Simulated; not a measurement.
# B2Ru3La, r2SCAN: a self-consistent calculation at fixed positions

Program: an electronic-structure code (development build), plane waves with its own PAW datasets. The cell is a slab in vacuum. It was generated, and needn't be a real material.

## Input

Lengths are in Å, energies in eV and positions fractional. Keys for the starting density, mixing and convergence are left out.

```yaml
crystal:
  lattice:
    - [3.110561, 0.0, 0.0]
    - [0.023181, 5.820417, 0.0]
    - [0.0, 0.0, 21.40351966]
  atoms:
    - { symbol: B, position: [0.015083, 0.797387, 0.60286906] }
    - { symbol: B, position: [0.954051, 0.803453, 0.44035255] }
    - { symbol: Ru, position: [0.540856, 0.527566, 0.39713095] }
    - { symbol: Ru, position: [0.520809, 0.055927, 0.40791557] }
    - { symbol: Ru, position: [0.495944, 0.807692, 0.51850108] }
    - { symbol: La, position: [0.025787, 0.28351, 0.50627886] }
kpoints:
  mp_grid: { grid: [6, 3, 1], shift: [0.5, 0.0, 0.0] }
magnetization:
  spin_polarized: false
scf:
  occupations: { method: fermi_dirac }
  lower_state_search: "off"
hamiltonian:
  pseudopotentials: { kind: paw }
  xc: r2scan
efield:
  axis: 3
  dipole_correction: true
basis:
  ecutwfc: 500
```

## Result

- Free energy: -24243.3377 eV per cell, -4040.5563 eV per atom (its zero depends on the PAW datasets)
- Energy extrapolated to zero smearing: -24243.2036 eV per cell
- Valence electrons: 65
- k-points at the start of the run: 9
- Spin: not polarised

Electrons near each atom are the smooth valence density's integral over a sphere (radii in Å: B 1.15, Ru 1.40, La 1.40). The spheres may overlap, only waves up to 11 Å⁻¹ are summed, and the values aren't ionic charges.

| Atom | Electrons |
|---|---|
| B 1 | 2.11 |
| B 2 | 2.83 |
| Ru 3 | 14.86 |
| Ru 4 | 15.11 |
| Ru 5 | 15.11 |
| La 6 | 8.35 |

Long-wave Fourier components of the smooth valence density, as the integral over the cell of the density times exp(-iG·r), in electrons:

| h k l | d, Å | Re | Im |
|---|---|---|---|
| 0 0 1 | 21.404 | -57.4 | -15.2 |
| 0 0 2 | 10.702 | 38.1 | 23.7 |
| 0 0 3 | 7.135 | -15.2 | -21.9 |
| 0 1 0 | 5.820 | 4.14 | 7.32 |
| 0 1 1 | 5.617 | -7.41 | -5.16 |
| 0 1 -1 | 5.617 | -1.59 | -8.61 |
| 0 0 4 | 5.351 | -2.56 | 11.2 |
| 0 1 2 | 5.113 | 10.2 | 3.54 |
| 0 1 -2 | 5.113 | 0.26 | 8.08 |
| 0 1 3 | 4.510 | -11.2 | -3.35 |
| 0 1 -3 | 4.510 | 0.25 | -5.90 |
| 0 0 5 | 4.281 | 10.1 | 3.66 |
| 0 1 4 | 3.939 | 9.85 | 4.37 |
| 0 1 -4 | 3.939 | -0.80 | 3.24 |

This state isn't known to be the ground state.
